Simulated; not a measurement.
# TaF3, r2SCAN: a self-consistent calculation at fixed positions

Program: an electronic-structure code (development build), plane waves with its own PAW datasets. The cell is a slab in vacuum. It was generated, and needn't be a real material.

## Input

Lengths are in Å, energies in eV and positions fractional. Keys for the starting density, mixing and convergence are left out.

```yaml
crystal:
  lattice:
    - [3.956814, 0.0, 0.0]
    - [0.101902, 4.143831, 0.0]
    - [0.0, 0.0, 15.525911]
  atoms:
    - { symbol: Ta, position: [0.007083, 0.972046, 0.056755] }
    - { symbol: F, position: [0.479776, 0.97284, 0.072859] }
    - { symbol: F, position: [0.984606, 0.505329, 0.0642] }
    - { symbol: F, position: [0.028341, 0.977723, 0.197498] }
kpoints:
  mp_grid: { grid: [5, 4, 1], shift: [0.0, 0.0, 0.0] }
magnetization:
  spin_polarized: false
scf:
  occupations: { method: fermi_dirac }
  lower_state_search: "off"
hamiltonian:
  pseudopotentials: { kind: paw }
  xc: r2scan
basis:
  ecutwfc: 500
```

## Result

- Free energy: -12372.3140 eV per cell, -3093.0785 eV per atom (its zero depends on the PAW datasets)
- Energy extrapolated to zero smearing: -12372.2223 eV per cell
- Valence electrons: 34
- k-points at the start of the run: 11
- Spin: not polarised

Electrons near each atom are the smooth valence density's integral over a sphere (radii in Å: Ta 1.40, F 0.96). The spheres may overlap, only waves up to 11 Å⁻¹ are summed, and the values aren't ionic charges.

| Atom | Electrons |
|---|---|
| Ta 1 | 11.27 |
| F 2 | 6.82 |
| F 3 | 6.77 |
| F 4 | 6.61 |

Long-wave Fourier components of the smooth valence density, as its integral over the cell times exp(-iG·r), in electrons:

| h k l | d, Å | Re | Im |
|---|---|---|---|
| 0 0 1 | 15.526 | 26.5 | -16.8 |
| 0 0 2 | 7.763 | 11.7 | -21.7 |
| 0 0 3 | 5.175 | 2.69 | -17.1 |
| 0 1 0 | 4.144 | 14.5 | 3.55 |
| 0 1 1 | 4.004 | 11.3 | -6.20 |
| 0 1 -1 | 4.004 | 7.55 | 11.6 |
| 1 0 0 | 3.956 | 14.4 | -1.64 |
| 0 0 4 | 3.881 | 0.93 | -13.9 |
| 1 0 1 | 3.833 | 8.43 | -9.05 |
| 1 0 -1 | 3.833 | 10.9 | 7.37 |
| 0 1 2 | 3.656 | 2.96 | -7.92 |
| 0 1 -2 | 3.656 | -1.85 | 10.0 |
| 1 0 2 | 3.524 | 0.56 | -7.62 |
| 1 0 -2 | 3.524 | 2.68 | 8.63 |

This state isn't known to be the ground state.
